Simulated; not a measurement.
# SnSe4HgCu2, BLYP: a self-consistent calculation at fixed positions

Program: an electronic-structure code (development build), plane waves with its own PAW datasets. The cell is a crystal's, with a point defect. It was generated, and needn't be a real material.

## Input

Lengths are in Å, energies in eV and positions fractional. Keys for the starting density, mixing and convergence are left out.

```yaml
crystal:
  lattice:
    - [-6.9e-05, 5.770719, 0.005221]
    - [5.749918, -6.9e-05, -0.001285]
    - [2.876183, 2.880212, -5.703252]
  atoms:
    - { symbol: Sn, position: [0.453567, 0.450805, 0.04005] }
    - { symbol: Se, position: [0.449261, 0.321895, 0.693181] }
    - { symbol: Se, position: [0.599487, 0.145931, 0.26773] }
    - { symbol: Hg, position: [0.854522, 0.879375, 0.712088] }
    - { symbol: Se, position: [0.116457, 0.60719, 0.307924] }
    - { symbol: Cu, position: [0.797054, 0.292555, 0.519318] }
    - { symbol: Cu, position: [0.263723, 0.781412, 0.469463] }
    - { symbol: Se, position: [0.031287, 0.000519, 0.98035] }
kpoints:
  mp_grid: { grid: [4, 4, 3], shift: [0.5, 0.5, 0.0] }
magnetization:
  spin_polarized: false
scf:
  occupations: { method: fermi_dirac }
  lower_state_search: "off"
hamiltonian:
  pseudopotentials: { kind: paw }
  xc: blyp
total_charge: -1
basis:
  ecutwfc: 420
```

## Result

- Free energy: -55056.2648 eV per cell, -6882.0331 eV per atom (its zero depends on the PAW datasets)
- Energy extrapolated to zero smearing: -55056.2034 eV per cell
- Valence electrons: 137
- k-points at the start of the run: 24
- Spin: not polarised

Electrons near each atom are the smooth valence density's integral over a sphere (radii in Å: Sn 1.40, Se 1.40, Hg 1.40, Cu 1.40). The spheres may overlap, only waves up to 11 Å⁻¹ are summed, and the values aren't ionic charges.

| Atom | Electrons |
|---|---|
| Sn 1 | 12.55 |
| Se 2 | 15.62 |
| Se 3 | 15.32 |
| Hg 4 | 18.83 |
| Se 5 | 15.54 |
| Cu 6 | 19.74 |
| Cu 7 | 18.78 |
| Se 8 | 15.00 |

Long-wave Fourier components of the smooth valence density, as its integral over the cell times exp(-iG·r), in electrons:

| h k l | d, Å | Re | Im |
|---|---|---|---|
| 0 0 1 | 5.705 | -24.8 | 0.45 |
| 1 0 0 | 5.153 | 2.52 | 1.23 |
| 1 0 1 | 5.146 | -16.0 | -0.05 |
| 0 1 1 | 5.136 | 8.54 | 7.43 |
| 0 1 0 | 5.134 | 5.76 | -6.43 |
| 1 -1 0 | 4.073 | -10.8 | -13.7 |
| 1 1 1 | 4.073 | -8.10 | 2.71 |
| 1 -1 -1 | 3.317 | 46.2 | -41.2 |
| 1 1 0 | 3.317 | 44.1 | 38.2 |
| 1 1 2 | 3.313 | 51.3 | -50.2 |
| 1 -1 1 | 3.312 | 51.9 | 44.1 |
| 1 0 -1 | 3.178 | 12.1 | -6.49 |
| 1 0 2 | 3.173 | 24.7 | 0.34 |
| 0 1 2 | 3.173 | -17.6 | 3.65 |

This state isn't known to be the ground state.
